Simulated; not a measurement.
# TbAl2B2, r2SCAN: a self-consistent calculation at fixed positions

Program: an electronic-structure code (development build), plane waves with its own PAW datasets. The cell is a known structure type with other elements put in, at an estimated volume. It was generated, and needn't be a real material.

## Input

Lengths are in Å, energies in eV and positions fractional. Keys for the starting density, mixing and convergence are left out.

```yaml
crystal:
  lattice:
    - [1.93567835, 3.35269172, 0.0]
    - [-1.93567835, 3.35269172, 0.0]
    - [0.0, 0.0, 6.13933898]
  atoms:
    - { symbol: Tb, position: [0.0, 0.0, 0.0] }
    - { symbol: Al, position: [0.3333, 0.3334, 0.6432] }
    - { symbol: Al, position: [0.6667, 0.6666, 0.3568] }
    - { symbol: B, position: [0.3333, 0.3334, 0.2617] }
    - { symbol: B, position: [0.6667, 0.6666, 0.7383] }
kpoints:
  mp_grid: { grid: [5, 5, 3], shift: [0.0, 0.0, 0.0] }
magnetization:
  spin_polarized: false
scf:
  occupations: { method: gaussian, width: 0.0154 }
  lower_state_search: standard
hamiltonian:
  pseudopotentials: { kind: paw }
  xc: r2scan
basis:
  ecutwfc: 500
```

## Result

- Free energy: -11346.2163 eV per cell, -2269.2433 eV per atom (its zero depends on the PAW datasets)
- Energy extrapolated to zero smearing: -11346.2157 eV per cell
- Valence electrons: 31
- k-points at the start of the run: 24
- Spin: not polarised

Electrons near each atom are the smooth valence density's integral over a sphere (radii in Å: Tb 1.40, Al 1.40, B 1.15). The spheres may overlap, only waves up to 11 Å⁻¹ are summed, and the values aren't ionic charges.

| Atom | Electrons |
|---|---|
| Tb 1 | 16.82 |
| Al 2 | 2.26 |
| Al 3 | 2.26 |
| B 4 | 2.71 |
| B 5 | 2.71 |

Long-wave Fourier components of the smooth valence density, as its integral over the cell times exp(-iG·r), in electrons:

| h k l | d, Å | Re | Im |
|---|---|---|---|
| 0 0 1 | 6.139 | 13.6 | 0.00 |
| 0 1 0 | 3.353 | 10.0 | 0.00 |
| 1 0 0 | 3.353 | 10.0 | 0.00 |
| 1 1 0 | 3.353 | 10.0 | 0.00 |
| 0 0 2 | 3.070 | 8.54 | 0.00 |
| 0 1 1 | 2.942 | 9.97 | 0.00 |
| 0 1 -1 | 2.942 | 13.6 | 0.00 |
| 1 0 1 | 2.942 | 9.94 | 0.00 |
| 1 0 -1 | 2.942 | 13.6 | 0.00 |
| 1 1 1 | 2.942 | 13.6 | 0.00 |
| 1 1 -1 | 2.942 | 9.94 | 0.00 |
| 0 1 2 | 2.264 | 9.81 | 0.00 |
| 0 1 -2 | 2.264 | 9.48 | 0.00 |
| 1 0 2 | 2.264 | 9.82 | 0.00 |

A later search on this cell and these settings reached a state 1.3 meV per atom lower, so the state above isn't the ground state.
